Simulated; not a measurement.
# ReO6Sr2Zn, PBE: a self-consistent calculation at fixed positions

Program: an electronic-structure code (development build), plane waves with its own PAW datasets. The cell matches entry 4031264 of the Crystallography Open Database, at 1.046 times its volume per atom.

## Input

Lengths are in Å, energies in eV and positions fractional. Keys for the starting density, mixing and convergence are left out.

```yaml
crystal:
  lattice:
    - [0.0, 5.662173, 0.0]
    - [5.662173, 0.0, 0.0]
    - [2.831086, 2.831086, -4.062686]
  atoms:
    - { symbol: Re, position: [0.5, 0.5, 0.0] }
    - { symbol: O, position: [0.257, 0.257, 0.486] }
    - { symbol: O, position: [0.743, 0.743, 0.514] }
    - { symbol: O, position: [0.2238, 0.2934, 0.0] }
    - { symbol: O, position: [0.2934, 0.7762, 0.0] }
    - { symbol: O, position: [0.7762, 0.7066, 0.0] }
    - { symbol: O, position: [0.7066, 0.2238, 0.0] }
    - { symbol: Sr, position: [0.75, 0.25, 0.5] }
    - { symbol: Sr, position: [0.25, 0.75, 0.5] }
    - { symbol: Zn, position: [0.0, 0.0, 0.0] }
kpoints:
  mp_grid: { grid: [4, 4, 5], shift: [0.5, 0.5, 0.0] }
magnetization:
  spin_polarized: false
scf:
  occupations: { method: fermi_dirac }
  lower_state_search: "off"
hamiltonian:
  pseudopotentials: { kind: paw }
  xc: pbe
basis:
  ecutwfc: 420
```

## Result

- Free energy: -24686.8330 eV per cell, -2468.6833 eV per atom (its zero depends on the PAW datasets)
- Energy extrapolated to zero smearing: -24686.7376 eV per cell
- Valence electrons: 83
- k-points at the start of the run: 40
- Spin: not polarised

Electrons near each atom are the smooth valence density's integral over a sphere (radii in Å: Re 1.40, O 0.95, Sr 1.40, Zn 1.40). The spheres may overlap, only waves up to 11 Å⁻¹ are summed, and the values aren't ionic charges.

| Atom | Electrons |
|---|---|
| Re 1 | 14.32 |
| O 2 | 5.69 |
| O 3 | 5.69 |
| O 4 | 5.70 |
| O 5 | 5.70 |
| O 6 | 5.70 |
| O 7 | 5.70 |
| Sr 8 | 7.99 |
| Sr 9 | 7.99 |
| Zn 10 | 11.57 |

Long-wave Fourier components of the smooth valence density, as its integral over the cell times exp(-iG·r), in electrons:

| h k l | d, Å | Re | Im |
|---|---|---|---|
| 0 1 1 | 4.646 | -2.70 | 0.00 |
| 1 0 0 | 4.646 | -2.70 | 0.00 |
| 1 0 1 | 4.646 | -2.70 | 0.00 |
| 0 1 0 | 4.646 | -2.70 | 0.00 |
| 0 0 1 | 4.063 | 17.9 | 0.00 |
| 1 1 1 | 4.004 | 16.8 | 0.00 |
| 1 -1 0 | 4.004 | 16.8 | 0.00 |
| 1 1 2 | 2.852 | 14.9 | 0.00 |
| 1 -1 1 | 2.852 | 14.9 | 0.00 |
| 1 -1 -1 | 2.852 | 14.9 | 0.00 |
| 1 1 0 | 2.852 | 14.9 | 0.00 |
| 0 2 1 | 2.831 | 17.3 | 0.00 |
| 2 0 1 | 2.831 | 17.3 | 0.00 |
| 0 1 2 | 2.443 | 1.42 | 0.00 |

This state isn't known to be the ground state.
